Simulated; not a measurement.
# Ru2As4, PBE with spin-orbit coupling: a self-consistent calculation at fixed positions

Program: an electronic-structure code (development build), plane waves with its own PAW datasets. The cell is strained, with displaced atoms. It was generated, and needn't be a real material.

## Input

Lengths are in Å, energies in eV and positions fractional. Keys for the starting density, mixing and convergence are left out.

```yaml
crystal:
  lattice:
    - [5.570513, -0.050532, -0.018998]
    - [-0.057566, 6.337148, -0.010053]
    - [-0.01039, -0.004826, 3.039315]
  atoms:
    - { symbol: Ru, position: [0.014149, 0.021829, 0.038771], spin: 2, spin_axis: [-0.00342, -0.00159, 0.99999] }
    - { symbol: Ru, position: [0.524981, 0.490739, 0.486473], spin: 2, spin_axis: [-0.00342, -0.00159, 0.99999] }
    - { symbol: As, position: [0.198846, 0.346269, 0.988033] }
    - { symbol: As, position: [0.745344, 0.644054, 0.998258] }
    - { symbol: As, position: [0.68293, 0.127535, 0.466871] }
    - { symbol: As, position: [0.379763, 0.837743, 0.513892] }
kpoints:
  mp_grid: { grid: [3, 3, 6], shift: [0.5, 0.5, 0.5] }
magnetization:
  noncollinear: true
  spin_orbit: true
scf:
  occupations: { method: gaussian, width: 0.0452 }
hamiltonian:
  pseudopotentials: { kind: paw_fr }
  xc: pbe
basis:
  ecutwfc: 420
```

## Result

- Free energy: -31184.8383 eV per cell, -5197.4731 eV per atom (its zero depends on the PAW datasets)
- Energy extrapolated to zero smearing: -31184.8363 eV per cell
- Valence electrons: 92
- k-points at the start of the run: 54
- Spin: spinor wavefunctions
- Total spin moment of the cell: about (0.0, 0.0, 0.0) μB

Electrons near each atom are the smooth valence density's integral over a sphere (radii in Å: Ru 1.40, As 1.40). The spheres may overlap, only waves up to 11 Å⁻¹ are summed, and the values aren't ionic charges. The spin moments are the program's own, under a smooth weight round each atom that overlaps its neighbours', so an atom can show some of a neighbour's spin and they needn't add up to the total.

| Atom | Electrons | Spin moment (x, y, z), μB |
|---|---|---|
| Ru 1 | 15.21 | 0.00, 0.00, 0.00 |
| Ru 2 | 15.93 | 0.00, 0.00, 0.01 |
| As 3 | 14.21 | 0.00, 0.00, 0.00 |
| As 4 | 14.68 | 0.00, 0.00, 0.00 |
| As 5 | 14.26 | 0.00, 0.00, 0.00 |
| As 6 | 14.16 | 0.00, 0.00, 0.00 |

Long-wave Fourier components of the smooth valence density, as its integral over the cell times exp(-iG·r), in electrons:

| h k l | d, Å | Re | Im |
|---|---|---|---|
| 0 1 0 | 6.336 | 0.31 | -1.47 |
| 1 0 0 | 5.570 | -10.9 | 4.58 |
| 1 -1 0 | 4.221 | 18.2 | 7.61 |
| 1 1 0 | 4.146 | 10.2 | -8.83 |
| 0 2 0 | 3.168 | 8.69 | -3.20 |
| 0 0 1 | 3.039 | -0.08 | -3.55 |
| 2 0 0 | 2.785 | -5.51 | -8.24 |
| 1 -2 0 | 2.776 | -29.7 | 6.91 |
| 0 1 -1 | 2.744 | -3.19 | 0.35 |
| 0 1 1 | 2.737 | -7.08 | -5.16 |
| 1 2 0 | 2.733 | 33.2 | 1.60 |
| 1 0 -1 | 2.676 | 27.2 | -2.62 |
| 1 0 1 | 2.660 | 32.6 | -4.47 |
| 2 -1 0 | 2.567 | 22.6 | 2.57 |

This state isn't known to be the ground state.
